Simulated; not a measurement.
# S2CrCu, a composed functional: a self-consistent calculation at fixed positions

Program: an electronic-structure code (development build), plane waves with its own PAW datasets. The cell is a known structure type with other elements put in, at an estimated volume. It was generated, and needn't be a real material.

## Input

Lengths are in Å, energies in eV and positions fractional. Keys for the starting density, mixing and convergence are left out.

```yaml
crystal:
  lattice:
    - [3.54344433, 0.0, 0.0]
    - [-1.77172166, 3.06871285, 0.0]
    - [-1.77172166, 1.02290428, 6.22384377]
  atoms:
    - { symbol: S, position: [0.261, 0.739, 0.783] }
    - { symbol: Cr, position: [0.0, 0.0, 0.0], spin: 3.0 }
    - { symbol: Cu, position: [0.144, 0.856, 0.432], spin: 1.0 }
    - { symbol: S, position: [0.739, 0.261, 0.217] }
kpoints:
  mp_grid: { grid: [6, 6, 3], shift: [0, 0, 0] }
magnetization:
  spin_polarized: true
scf:
  occupations: { method: fermi_dirac }
hamiltonian:
  pseudopotentials: { kind: paw }
  xc:
    exchange: pbe
    correlation: pbe
    exx: { coeff: 0.221, omega: 0.208 }
basis:
  ecutwfc: 420
```

## Result

- Free energy: -11808.9663 eV per cell, -2952.2416 eV per atom (its zero depends on the PAW datasets)
- Energy extrapolated to zero smearing: -11808.9662 eV per cell
- Valence electrons: 45
- k-points at the start of the run: 34
- Spin: collinear
- Total spin moment of the cell: about 3.0 μB

Electrons near each atom are the smooth valence density's integral over a sphere (radii in Å: S 1.32, Cr 1.40, Cu 1.40). The spheres may overlap, only waves up to 11 Å⁻¹ are summed, and the values aren't ionic charges. The spin moments are the program's own, from other spheres that don't overlap.

| Atom | Electrons | Spin moment, μB |
|---|---|---|
| S 1 | 5.48 | -0.10 |
| Cr 2 | 13.28 | 2.88 |
| Cu 3 | 18.66 | 0.00 |
| S 4 | 5.54 | -0.05 |

Long-wave Fourier components of the smooth valence density, as its integral over the cell times exp(-iG·r), in electrons:

| h k l | d, Å | Re | Im |
|---|---|---|---|
| 0 0 1 | 6.224 | -1.59 | -7.28 |
| 0 0 2 | 3.112 | 14.2 | 11.2 |
| 1 0 0 | 3.028 | 18.1 | -11.5 |
| 1 -1 -1 | 3.028 | 18.1 | 11.5 |
| 0 1 0 | 3.028 | 18.1 | 11.5 |
| 1 -1 0 | 2.915 | 0.77 | -14.0 |
| 0 1 1 | 2.915 | 0.77 | -14.0 |
| 1 0 -1 | 2.915 | 0.77 | 14.0 |
| 1 -1 -2 | 2.564 | -0.06 | -6.20 |
| 0 1 -1 | 2.564 | -0.06 | -6.20 |
| 1 0 1 | 2.564 | -0.06 | 6.20 |
| 1 -1 1 | 2.371 | 4.29 | 12.7 |
| 0 1 2 | 2.371 | 4.29 | 12.7 |
| 1 0 -2 | 2.371 | 4.29 | -12.7 |

This state isn't known to be the ground state.
